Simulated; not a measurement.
# Ho2O8V2, r2SCAN: a self-consistent calculation at fixed positions

Program: an electronic-structure code (development build), plane waves with its own PAW datasets. The cell is strained, with displaced atoms. It was generated, and needn't be a real material.

## Input

Lengths are in Å, energies in eV and positions fractional. Keys for the starting density, mixing and convergence are left out.

```yaml
crystal:
  lattice:
    - [-3.76188404, 3.60989535, 3.1537682]
    - [3.76893846, -3.61841556, 3.17136131]
    - [3.62059637, 3.4771279, -3.16339263]
  atoms:
    - { symbol: Ho, position: [0.99151357, 0.99798864, 0.98777908] }
    - { symbol: Ho, position: [0.75160866, 0.25998406, 0.49500224] }
    - { symbol: O, position: [0.53485191, 0.35995778, 0.18906542] }
    - { symbol: O, position: [0.0877304, 0.41643677, 0.30849154] }
    - { symbol: O, position: [0.15889786, 0.34430917, 0.80522706] }
    - { symbol: O, position: [0.08235914, 0.75913394, 0.66228376] }
    - { symbol: O, position: [0.1999262, 0.8956138, 0.29839482] }
    - { symbol: O, position: [0.64298028, 0.45492941, 0.80784635] }
    - { symbol: O, position: [0.6084014, 0.90968056, 0.69825773] }
    - { symbol: O, position: [0.63666595, 0.83648259, 0.1795342] }
    - { symbol: V, position: [0.49553208, 0.48724452, 0.99703774] }
    - { symbol: V, position: [0.25054575, 0.75271932, 0.503181] }
kpoints:
  mp_grid: { grid: [4, 4, 4], shift: [0.5, 0.5, 0.0] }
magnetization:
  spin_polarized: false
scf:
  occupations: { method: fermi_dirac, width: 0.0209 }
  lower_state_search: standard
hamiltonian:
  pseudopotentials: { kind: paw }
  xc: r2scan
basis:
  ecutwfc: 500
```

## Result

- Free energy: -33052.7048 eV per cell, -2754.3921 eV per atom (its zero depends on the PAW datasets)
- Energy extrapolated to zero smearing: -33052.6537 eV per cell
- Valence electrons: 116
- k-points at the start of the run: 32
- Spin: not polarised

Electrons near each atom are the smooth valence density's integral over a sphere (radii in Å: Ho 1.40, O 0.95, V 1.40). The spheres may overlap, only waves up to 11 Å⁻¹ are summed, and the values aren't ionic charges.

| Atom | Electrons |
|---|---|
| Ho 1 | 18.74 |
| Ho 2 | 18.71 |
| O 3 | 5.94 |
| O 4 | 5.76 |
| O 5 | 5.82 |
| O 6 | 5.86 |
| O 7 | 5.76 |
| O 8 | 5.78 |
| O 9 | 5.78 |
| O 10 | 5.70 |
| V 11 | 15.87 |
| V 12 | 15.44 |

Long-wave Fourier components of the smooth valence density, as the integral over the cell of the density times exp(-iG·r), in electrons:

| h k l | d, Å | Re | Im |
|---|---|---|---|
| 1 -1 0 | 5.215 | -0.16 | -0.59 |
| 0 0 1 | 5.015 | -0.05 | 0.92 |
| 0 1 0 | 4.809 | 1.26 | -3.69 |
| 1 0 -1 | 4.799 | 2.07 | -3.73 |
| 0 1 -1 | 4.724 | 4.60 | 1.52 |
| 1 0 0 | 4.712 | 4.10 | 4.83 |
| 1 -1 -1 | 3.693 | 55.5 | -0.16 |
| 1 -1 1 | 3.542 | 52.3 | 4.13 |
| 1 1 -1 | 3.163 | 1.78 | 2.03 |
| 1 -2 0 | 2.949 | 0.99 | 4.24 |
| 2 -1 -1 | 2.941 | 0.66 | -1.01 |
| 1 -2 1 | 2.890 | -3.56 | 1.75 |
| 2 -1 0 | 2.882 | -2.49 | 1.28 |
| 0 1 1 | 2.873 | 1.24 | -0.62 |

This state isn't known to be the ground state. Spin polarisation was switched off, and a magnetic state may lie much lower.
